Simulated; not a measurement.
# Au4Se8Na4, a composed functional: a self-consistent calculation at fixed positions

Program: an electronic-structure code (development build), plane waves with its own PAW datasets. The cell matches entry 1510244 of the Crystallography Open Database, at 1.006 times its volume per atom.

## Input

Lengths are in Å, energies in eV and positions fractional. Keys for the starting density, mixing and convergence are left out.

```yaml
crystal:
  lattice:
    - [7.004464, 0.0, 0.0]
    - [0.0, 8.390128, 0.0]
    - [-1.769762, 0.0, 6.500345]
  atoms:
    - { symbol: Au, position: [0.2176, 0.6311, 0.0087] }
    - { symbol: Au, position: [0.7824, 0.1311, 0.4913] }
    - { symbol: Au, position: [0.7824, 0.3689, 0.9913] }
    - { symbol: Au, position: [0.2176, 0.8689, 0.5087] }
    - { symbol: Se, position: [0.4157, 0.8314, 0.2506] }
    - { symbol: Se, position: [0.5843, 0.3314, 0.2494] }
    - { symbol: Se, position: [0.5843, 0.1686, 0.7494] }
    - { symbol: Se, position: [0.4157, 0.6686, 0.7506] }
    - { symbol: Na, position: [0.275, 0.366, 0.488] }
    - { symbol: Na, position: [0.725, 0.866, 0.012] }
    - { symbol: Na, position: [0.725, 0.634, 0.512] }
    - { symbol: Na, position: [0.275, 0.134, 0.988] }
    - { symbol: Se, position: [0.9795, 0.5764, 0.2122] }
    - { symbol: Se, position: [0.0205, 0.0764, 0.2878] }
    - { symbol: Se, position: [0.0205, 0.4236, 0.7878] }
    - { symbol: Se, position: [0.9795, 0.9236, 0.7122] }
kpoints:
  mp_grid: { grid: [3, 2, 3], shift: [0.5, 0.5, 0.0] }
magnetization:
  spin_polarized: false
scf:
  occupations: { method: fermi_dirac }
  lower_state_search: "off"
hamiltonian:
  pseudopotentials: { kind: paw }
  xc: { exchange: { pbe: 0.43, rpbe: 0.57 }, correlation: pbe }
basis:
  ecutwfc: 420
```

## Result

- Free energy: -102369.5774 eV per cell, -6398.0986 eV per atom (its zero depends on the PAW datasets)
- Energy extrapolated to zero smearing: -102369.5746 eV per cell
- Valence electrons: 240
- k-points at the start of the run: 5
- Spin: not polarised

Electrons near each atom are the smooth valence density's integral over a sphere (radii in Å: Au 1.40, Se 1.40, Na 1.40). The spheres may overlap, only waves up to 11 Å⁻¹ are summed, and the values aren't ionic charges.

| Atom | Electrons |
|---|---|
| Au 1 | 17.97 |
| Au 2 | 17.97 |
| Au 3 | 17.97 |
| Au 4 | 17.97 |
| Se 5 | 15.08 |
| Se 6 | 15.08 |
| Se 7 | 15.08 |
| Se 8 | 15.08 |
| Na 9 | 8.25 |
| Na 10 | 8.25 |
| Na 11 | 8.25 |
| Na 12 | 8.25 |
| Se 13 | 15.09 |
| Se 14 | 15.09 |
| Se 15 | 15.09 |
| Se 16 | 15.09 |

Long-wave Fourier components of the smooth valence density, as the integral over the cell of the density times exp(-iG·r), in electrons:

| h k l | d, Å | Re | Im |
|---|---|---|---|
| 1 0 0 | 6.758 | 16.1 | 0.00 |
| 1 1 0 | 5.263 | 44.0 | 0.00 |
| 1 -1 0 | 5.263 | -44.0 | 0.00 |
| 0 1 1 | 5.139 | -33.8 | 0.00 |
| 0 1 -1 | 5.139 | -33.8 | 0.00 |
| 1 1 -1 | 4.574 | -7.02 | 0.00 |
| 1 -1 -1 | 4.574 | -7.02 | 0.00 |
| 0 2 0 | 4.195 | -5.10 | 0.00 |
| 1 1 1 | 3.734 | -34.7 | 0.00 |
| 1 -1 1 | 3.734 | -34.7 | 0.00 |
| 1 2 0 | 3.564 | 48.6 | 0.00 |
| 1 -2 0 | 3.564 | 48.6 | 0.00 |
| 0 2 1 | 3.525 | 2.03 | 0.00 |
| 0 2 -1 | 3.525 | -2.03 | 0.00 |

This state isn't known to be the ground state.
